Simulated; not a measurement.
# Ir4As4, PBE: a self-consistent calculation at fixed positions

Program: an electronic-structure code (development build), plane waves with its own PAW datasets. The cell is a known structure type with other elements put in, then strained and with its atoms displaced. It was generated, and needn't be a real material.

## Input

Lengths are in Å, energies in eV and positions fractional. Keys for the starting density, mixing and convergence are left out.

```yaml
crystal:
  lattice:
    - [5.766549, -0.048902, -0.021825]
    - [-0.031151, 3.647898, 0.003851]
    - [-0.023301, 0.006455, 6.308936]
  atoms:
    - { symbol: Ir, position: [0.038634, 0.223202, 0.200315] }
    - { symbol: Ir, position: [0.437464, 0.779192, 0.719518] }
    - { symbol: Ir, position: [0.547525, 0.226826, 0.271509] }
    - { symbol: Ir, position: [0.969204, 0.800409, 0.7702] }
    - { symbol: As, position: [0.229721, 0.258582, 0.572146] }
    - { symbol: As, position: [0.291118, 0.788622, 0.064921] }
    - { symbol: As, position: [0.727385, 0.281432, 0.951117] }
    - { symbol: As, position: [0.808633, 0.776626, 0.419015] }
kpoints:
  mp_grid: { grid: [3, 5, 3], shift: [0.0, 0.5, 0.0] }
magnetization:
  spin_polarized: false
scf:
  occupations: { method: fermi_dirac }
  lower_state_search: "off"
hamiltonian:
  pseudopotentials: { kind: paw }
  xc: pbe
basis:
  ecutwfc: 420
```

## Result

- Free energy: -67165.5108 eV per cell, -8395.6888 eV per atom (its zero depends on the PAW datasets)
- Energy extrapolated to zero smearing: -67165.4452 eV per cell
- Valence electrons: 128
- k-points at the start of the run: 23
- Spin: not polarised

Electrons near each atom are the smooth valence density's integral over a sphere (radii in Å: Ir 1.40, As 1.40). The spheres may overlap, only waves up to 11 Å⁻¹ are summed, and the values aren't ionic charges.

| Atom | Electrons |
|---|---|
| Ir 1 | 16.24 |
| Ir 2 | 16.21 |
| Ir 3 | 16.21 |
| Ir 4 | 16.13 |
| As 5 | 14.53 |
| As 6 | 14.58 |
| As 7 | 14.53 |
| As 8 | 14.39 |

Long-wave Fourier components of the smooth valence density, as its integral over the cell times exp(-iG·r), in electrons:

| h k l | d, Å | Re | Im |
|---|---|---|---|
| 0 0 1 | 6.309 | 2.95 | -1.45 |
| 1 0 0 | 5.766 | 2.26 | -2.46 |
| 1 0 -1 | 4.272 | -5.94 | 0.93 |
| 1 0 1 | 4.240 | 5.42 | 1.81 |
| 0 1 0 | 3.647 | 11.2 | -0.75 |
| 0 1 1 | 3.160 | -23.6 | -3.35 |
| 0 1 -1 | 3.155 | 23.1 | -1.77 |
| 0 0 2 | 3.154 | -11.0 | -5.58 |
| 1 -1 0 | 3.106 | -0.74 | -3.65 |
| 1 1 0 | 3.059 | 4.41 | -0.95 |
| 2 0 0 | 2.883 | -2.41 | 6.76 |
| 1 -1 -1 | 2.793 | -30.2 | -2.07 |
| 1 -1 1 | 2.781 | -31.0 | -0.96 |
| 1 0 -2 | 2.776 | 30.9 | 0.18 |

This state isn't known to be the ground state.
